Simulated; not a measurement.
# H2Y2CMn2P2Li2, r2SCAN: a self-consistent calculation at fixed positions

Program: an electronic-structure code (development build), plane waves with its own PAW datasets. The cell is a stack of two films. It was generated, and needn't be a real material.

## Input

Lengths are in Å, energies in eV and positions fractional. Keys for the starting density, mixing and convergence are left out.

```yaml
crystal:
  lattice:
    - [3.881905, 0.063584, 0.020645]
    - [-0.097591, -5.911949, 0.070521]
    - [0.041635, -0.092663, 7.667869]
  atoms:
    - { symbol: H, position: [0.942336, 0.158644, 0.195125] }
    - { symbol: H, position: [0.467568, 0.97486, 0.318121] }
    - { symbol: "Y", position: [0.998948, 0.824901, 0.212126] }
    - { symbol: "Y", position: [0.531463, 0.342755, 0.292845] }
    - { symbol: C, position: [0.47313, 0.579776, 0.063326] }
    - { symbol: Mn, position: [0.732632, 0.479537, 0.561855] }
    - { symbol: Mn, position: [0.21071, 0.514214, 0.828943] }
    - { symbol: P, position: [0.687206, 0.284528, 0.846559] }
    - { symbol: P, position: [0.231006, 0.721573, 0.544742] }
    - { symbol: Li, position: [0.752451, 0.99092, 0.567067] }
    - { symbol: Li, position: [0.187496, 0.999514, 0.861597] }
kpoints:
  mp_grid: { grid: [5, 3, 3], shift: [0.5, 0.0, 0.5] }
magnetization:
  spin_polarized: false
scf:
  occupations: { method: fermi_dirac }
  lower_state_search: "off"
hamiltonian:
  pseudopotentials: { kind: paw }
  xc: r2scan
basis:
  ecutwfc: 500
```

## Result

- Free energy: -17738.5531 eV per cell, -1612.5957 eV per atom (its zero depends on the PAW datasets)
- Energy extrapolated to zero smearing: -17738.4419 eV per cell
- Valence electrons: 74
- k-points at the start of the run: 23
- Spin: not polarised

Electrons near each atom are the smooth valence density's integral over a sphere (radii in Å: H 0.66, Y 1.40, C 1.06, Mn 1.40, P 1.39, Li 1.40). The spheres may overlap, only waves up to 11 Å⁻¹ are summed, and the values aren't ionic charges.

| Atom | Electrons |
|---|---|
| H 1 | 0.71 |
| H 2 | 0.69 |
| Y 3 | 8.88 |
| Y 4 | 9.17 |
| C 5 | 3.51 |
| Mn 6 | 14.69 |
| Mn 7 | 14.53 |
| P 8 | 4.54 |
| P 9 | 4.66 |
| Li 10 | 2.74 |
| Li 11 | 2.60 |

Long-wave Fourier components of the smooth valence density, as its integral over the cell times exp(-iG·r), in electrons:

| h k l | d, Å | Re | Im |
|---|---|---|---|
| 0 0 1 | 7.666 | -5.72 | 3.89 |
| 0 1 0 | 5.908 | -26.0 | 1.14 |
| 0 1 1 | 4.736 | 6.13 | -12.1 |
| 0 1 -1 | 4.626 | 2.48 | 14.8 |
| 1 0 0 | 3.880 | -1.26 | 1.42 |
| 0 0 2 | 3.833 | -6.46 | 1.53 |
| 1 0 1 | 3.478 | 9.20 | -13.0 |
| 1 0 -1 | 3.446 | -2.79 | -18.6 |
| 1 -1 0 | 3.294 | -0.69 | -9.73 |
| 0 1 2 | 3.252 | 3.35 | -0.12 |
| 1 1 0 | 3.195 | 14.2 | 8.55 |
| 0 1 -2 | 3.180 | -9.30 | 3.88 |
| 1 -1 -1 | 3.030 | 13.3 | 21.8 |
| 1 -1 1 | 3.022 | -9.48 | 4.31 |

This state isn't known to be the ground state.
